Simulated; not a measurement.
# PdH3Eu, a composed functional: a self-consistent calculation at fixed positions

Program: an electronic-structure code (development build), plane waves with its own PAW datasets. The cell is strained, with displaced atoms. It was generated, and needn't be a real material.

## Input

Lengths are in Å, energies in eV and positions fractional. Keys for the starting density, mixing and convergence are left out.

```yaml
crystal:
  lattice:
    - [3.8674, 0.00149, -0.005286]
    - [0.00149, 3.799806, -0.043112]
    - [-0.005286, -0.043112, 3.790876]
  atoms:
    - { symbol: Pd, position: [0.972611, 0.950894, 0.004085], spin: 1.0 }
    - { symbol: H, position: [0.480633, 0.017263, 0.025078] }
    - { symbol: H, position: [0.976848, 0.49639, 0.994293] }
    - { symbol: H, position: [0.003366, 0.018913, 0.498058] }
    - { symbol: Eu, position: [0.551586, 0.459579, 0.490898], spin: -7.0 }
kpoints:
  mp_grid: { grid: [3, 3, 3], shift: [0, 0, 0] }
magnetization:
  spin_polarized: true
scf:
  occupations: { method: fermi_dirac }
hamiltonian:
  pseudopotentials: { kind: paw }
  xc:
    exchange: pbe
    correlation: pbe
    exx: { coeff: 0.449, omega: 0.209 }
basis:
  ecutwfc: 420
```

## Result

The hybrid ran on the mesh above. Its free energy and density were then corrected to a 5×5×5 mesh, by adding the change that a PBE run showed between the two meshes.

- Free energy: -15798.3207 eV per cell, -3159.6641 eV per atom (its zero depends on the PAW datasets)
- Valence electrons: 38
- k-points at the start of the run: 14
- Spin: collinear
- Total spin moment of the cell: about -7.7 μB

Electrons near each atom are the smooth valence density's integral over a sphere (radii in Å: Pd 1.40, H 0.66, Eu 1.40). The spheres may overlap, only waves up to 11 Å⁻¹ are summed, and the values aren't ionic charges. The spin moments are the program's own, from other spheres that don't overlap.

| Atom | Electrons | Spin moment, μB |
|---|---|---|
| Pd 1 | 17.54 | -0.13 |
| H 2 | 0.63 | 0.00 |
| H 3 | 0.66 | 0.00 |
| H 4 | 0.64 | -0.01 |
| Eu 5 | 14.95 | -6.79 |

Long-wave Fourier components of the smooth valence density, as its integral over the cell times exp(-iG·r), in electrons:

| h k l | d, Å | Re | Im |
|---|---|---|---|
| 1 0 0 | 3.867 | 3.14 | 6.17 |
| 0 1 0 | 3.799 | 2.45 | 1.02 |
| 0 0 1 | 3.790 | 2.75 | -1.13 |
| 0 1 -1 | 2.714 | 18.3 | 5.43 |
| 1 1 0 | 2.711 | 17.8 | 4.14 |
| 1 0 -1 | 2.711 | 18.2 | -1.32 |
| 1 -1 0 | 2.709 | 17.5 | -6.54 |
| 1 0 1 | 2.703 | 18.6 | -0.66 |
| 0 1 1 | 2.653 | 17.8 | 5.50 |
| 1 1 -1 | 2.224 | -1.16 | 5.00 |
| 1 -1 1 | 2.219 | 0.70 | 2.00 |
| 1 -1 -1 | 2.189 | 1.22 | 2.97 |
| 1 1 1 | 2.186 | -0.97 | 3.81 |
| 2 0 0 | 1.934 | 12.4 | -0.89 |

This state isn't known to be the ground state.
